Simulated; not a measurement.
# Mn3Si, a composed functional: a self-consistent calculation at fixed positions

Program: an electronic-structure code (development build), plane waves with its own PAW datasets. The cell matches entry 9015794 of the Crystallography Open Database, at 1.036 times its volume per atom.

## Input

Lengths are in Å, energies in eV and positions fractional. Keys for the starting density, mixing and convergence are left out.

```yaml
crystal:
  lattice:
    - [0.0, 2.89485804, 2.89485804]
    - [2.89485804, 0.0, 2.89485804]
    - [2.89485804, 2.89485804, 0.0]
  atoms:
    - { symbol: Mn, position: [0.5, 0.5, 0.5], spin: 4.5 }
    - { symbol: Mn, position: [0.25, 0.25, 0.25], spin: 4.5 }
    - { symbol: Mn, position: [0.75, 0.75, 0.75], spin: 4.5 }
    - { symbol: Si, position: [0.0, 0.0, 0.0], spin: 0.0 }
kpoints:
  mp_grid: { grid: [5, 5, 5], shift: [0, 0, 0] }
magnetization:
  spin_polarized: true
scf:
  occupations: { method: fermi_dirac, width: 0.1032 }
hamiltonian:
  pseudopotentials: { kind: paw }
  xc:
    exchange: hjs_pbesol
    correlation: pbesol
    exx: { coeff: 0.18, omega: 0.237 }
basis:
  ecutwfc: 420
```

## Result

- Free energy: -12247.5721 eV per cell, -3061.8930 eV per atom (its zero depends on the PAW datasets)
- Energy extrapolated to zero smearing: -12247.5432 eV per cell
- Valence electrons: 49
- k-points at the start of the run: 10
- Spin: collinear
- Total spin moment of the cell: about 2.8 μB

Electrons near each atom are the smooth valence density's integral over a sphere (radii in Å: Mn 1.40, Si 1.40). The spheres may overlap, only waves up to 11 Å⁻¹ are summed, and the values aren't ionic charges. The spin moments are the program's own, from other spheres that don't overlap.

| Atom | Electrons | Spin moment, μB |
|---|---|---|
| Mn 1 | 14.75 | -3.61 |
| Mn 2 | 14.86 | 3.22 |
| Mn 3 | 14.86 | 3.22 |
| Si 4 | 3.80 | -0.09 |

Long-wave Fourier components of the smooth valence density, as its integral over the cell times exp(-iG·r), in electrons:

| h k l | d, Å | Re | Im |
|---|---|---|---|
| 0 1 0 | 3.343 | -9.60 | 0.00 |
| 1 0 0 | 3.343 | -9.60 | 0.00 |
| 0 0 1 | 3.343 | -9.60 | 0.00 |
| 1 1 1 | 3.343 | -9.60 | 0.00 |
| 0 1 1 | 2.895 | -9.25 | 0.00 |
| 1 0 1 | 2.895 | -9.25 | 0.00 |
| 1 1 0 | 2.895 | -9.25 | 0.00 |
| 1 -1 0 | 2.047 | 23.0 | 0.00 |
| 0 1 -1 | 2.047 | 23.0 | 0.00 |
| 1 0 -1 | 2.047 | 23.0 | 0.00 |
| 1 2 1 | 2.047 | 23.0 | 0.00 |
| 2 1 1 | 2.047 | 23.0 | 0.00 |
| 1 1 2 | 2.047 | 23.0 | 0.00 |
| 1 -1 1 | 1.746 | -6.58 | 0.00 |

This state isn't known to be the ground state.
